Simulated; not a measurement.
# Ge2ZnCdNa4, a composed functional: a self-consistent calculation at fixed positions

Program: an electronic-structure code (development build), plane waves with its own PAW datasets. The cell is a crystal's, with a point defect. It was generated, and needn't be a real material.

## Input

Lengths are in Å, energies in eV and positions fractional. Keys for the starting density, mixing and convergence are left out.

```yaml
crystal:
  lattice:
    - [4.452611, 3.57474, 0.011318]
    - [4.5582, -3.705551, -0.094719]
    - [0.049903, -0.078604, -5.5177]
  atoms:
    - { symbol: Ge, position: [0.752053, 0.206407, 0.656333] }
    - { symbol: Ge, position: [0.231297, 0.782949, 0.202353] }
    - { symbol: Zn, position: [0.468498, 0.538675, 0.982051] }
    - { symbol: Cd, position: [0.485354, 0.488036, 0.522879] }
    - { symbol: Na, position: [0.267903, 0.992428, 0.741643] }
    - { symbol: Na, position: [0.697051, 0.962048, 0.233435] }
    - { symbol: Na, position: [0.007789, 0.335239, 0.248934] }
    - { symbol: Na, position: [0.961106, 0.715315, 0.760493] }
kpoints:
  mp_grid: { grid: [3, 3, 3], shift: [0.0, 0.0, 0.0] }
magnetization:
  spin_polarized: false
scf:
  occupations: { method: fermi_dirac }
  lower_state_search: "off"
hamiltonian:
  pseudopotentials: { kind: paw }
  xc: { exchange: { pbe: 0.29, slater: 0.71 }, correlation: lyp }
basis:
  ecutwfc: 420
```

## Result

- Free energy: -25645.7800 eV per cell, -3205.7225 eV per atom (its zero depends on the PAW datasets)
- Energy extrapolated to zero smearing: -25645.7470 eV per cell
- Valence electrons: 96
- k-points at the start of the run: 14
- Spin: not polarised

Electrons near each atom are the smooth valence density's integral over a sphere (radii in Å: Ge 1.40, Zn 1.40, Cd 1.40, Na 1.40). The spheres may overlap, only waves up to 11 Å⁻¹ are summed, and the values aren't ionic charges.

| Atom | Electrons |
|---|---|
| Ge 1 | 13.26 |
| Ge 2 | 13.09 |
| Zn 3 | 11.42 |
| Cd 4 | 19.21 |
| Na 5 | 8.35 |
| Na 6 | 8.31 |
| Na 7 | 8.30 |
| Na 8 | 8.32 |

Long-wave Fourier components of the smooth valence density, as its integral over the cell times exp(-iG·r), in electrons:

| h k l | d, Å | Re | Im |
|---|---|---|---|
| 0 1 0 | 5.741 | -12.0 | 4.66 |
| 1 0 0 | 5.582 | -14.1 | -2.48 |
| 0 0 1 | 5.515 | -9.02 | 2.19 |
| 1 1 0 | 4.503 | 37.1 | 3.54 |
| 0 1 1 | 4.046 | 12.9 | 12.8 |
| 1 0 -1 | 3.945 | 14.1 | -5.64 |
| 0 1 -1 | 3.912 | -1.74 | 13.8 |
| 1 0 1 | 3.902 | -0.69 | -11.7 |
| 1 -1 0 | 3.638 | -2.16 | 3.08 |
| 1 1 1 | 3.519 | -11.2 | 2.39 |
| 1 1 -1 | 3.458 | -5.72 | -8.83 |
| 1 -1 -1 | 3.077 | -23.5 | -5.16 |
| 1 -1 1 | 2.998 | 16.6 | 8.33 |
| 0 2 0 | 2.870 | 6.74 | 3.58 |

This state isn't known to be the ground state.
